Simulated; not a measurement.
# Bi2IO3NLu, PBE: a self-consistent calculation at fixed positions

Program: an electronic-structure code (development build), plane waves with its own PAW datasets. The cell is a crystal's, with a point defect. It was generated, and needn't be a real material.

## Input

Lengths are in Å, energies in eV and positions fractional. Keys for the starting density, mixing and convergence are left out.

```yaml
crystal:
  lattice:
    - [4.000816, -0.0112, -0.014205]
    - [-0.0112, 3.938969, 0.03064]
    - [-0.035021, 0.075537, 9.914949]
  atoms:
    - { symbol: Bi, position: [0.497356, 0.501346, 0.744664] }
    - { symbol: Bi, position: [0.505172, 0.504001, 0.253446] }
    - { symbol: I, position: [0.002375, 0.993753, 0.500735] }
    - { symbol: O, position: [0.48796, 0.995541, 0.859233] }
    - { symbol: "N", position: [0.998402, 0.484915, 0.859662] }
    - { symbol: O, position: [0.486397, 0.987451, 0.143062] }
    - { symbol: O, position: [0.004013, 0.493127, 0.146995] }
    - { symbol: Lu, position: [0.001488, 0.006083, 0.995325] }
kpoints:
  mp_grid: { grid: [5, 5, 2], shift: [0.5, 0.0, 0.5] }
magnetization:
  spin_polarized: false
scf:
  occupations: { method: fermi_dirac }
  lower_state_search: "off"
hamiltonian:
  pseudopotentials: { kind: paw }
  xc: pbe
basis:
  ecutwfc: 420
```

## Result

- Free energy: -49127.3035 eV per cell, -6140.9129 eV per atom (its zero depends on the PAW datasets)
- Energy extrapolated to zero smearing: -49127.2309 eV per cell
- Valence electrons: 95
- k-points at the start of the run: 25
- Spin: not polarised

Electrons near each atom are the smooth valence density's integral over a sphere (radii in Å: Bi 1.40, I 1.40, O 0.95, N 1.02, Lu 1.40). The spheres may overlap, only waves up to 11 Å⁻¹ are summed, and the values aren't ionic charges.

| Atom | Electrons |
|---|---|
| Bi 1 | 12.72 |
| Bi 2 | 12.69 |
| I 3 | 15.09 |
| O 4 | 5.64 |
| N 5 | 4.72 |
| O 6 | 5.65 |
| O 7 | 5.63 |
| Lu 8 | 22.80 |

Long-wave Fourier components of the smooth valence density, as its integral over the cell times exp(-iG·r), in electrons:

| h k l | d, Å | Re | Im |
|---|---|---|---|
| 0 0 1 | 9.914 | 21.0 | -0.20 |
| 0 0 2 | 4.957 | 7.62 | -0.01 |
| 1 0 0 | 4.001 | 11.2 | -1.14 |
| 0 1 0 | 3.939 | 13.2 | 0.00 |
| 1 0 -1 | 3.719 | 6.81 | -0.29 |
| 1 0 1 | 3.701 | 7.40 | -0.84 |
| 0 1 1 | 3.680 | 9.07 | 0.26 |
| 0 1 -1 | 3.641 | 8.10 | -2.69 |
| 0 0 3 | 3.305 | -7.74 | 2.01 |
| 1 0 -2 | 3.124 | 44.5 | -0.41 |
| 0 1 2 | 3.107 | 44.5 | 1.61 |
| 1 0 2 | 3.103 | 43.9 | -0.12 |
| 0 1 -2 | 3.061 | 43.2 | -2.59 |
| 1 -1 0 | 2.814 | 24.5 | 0.42 |

This state isn't known to be the ground state.
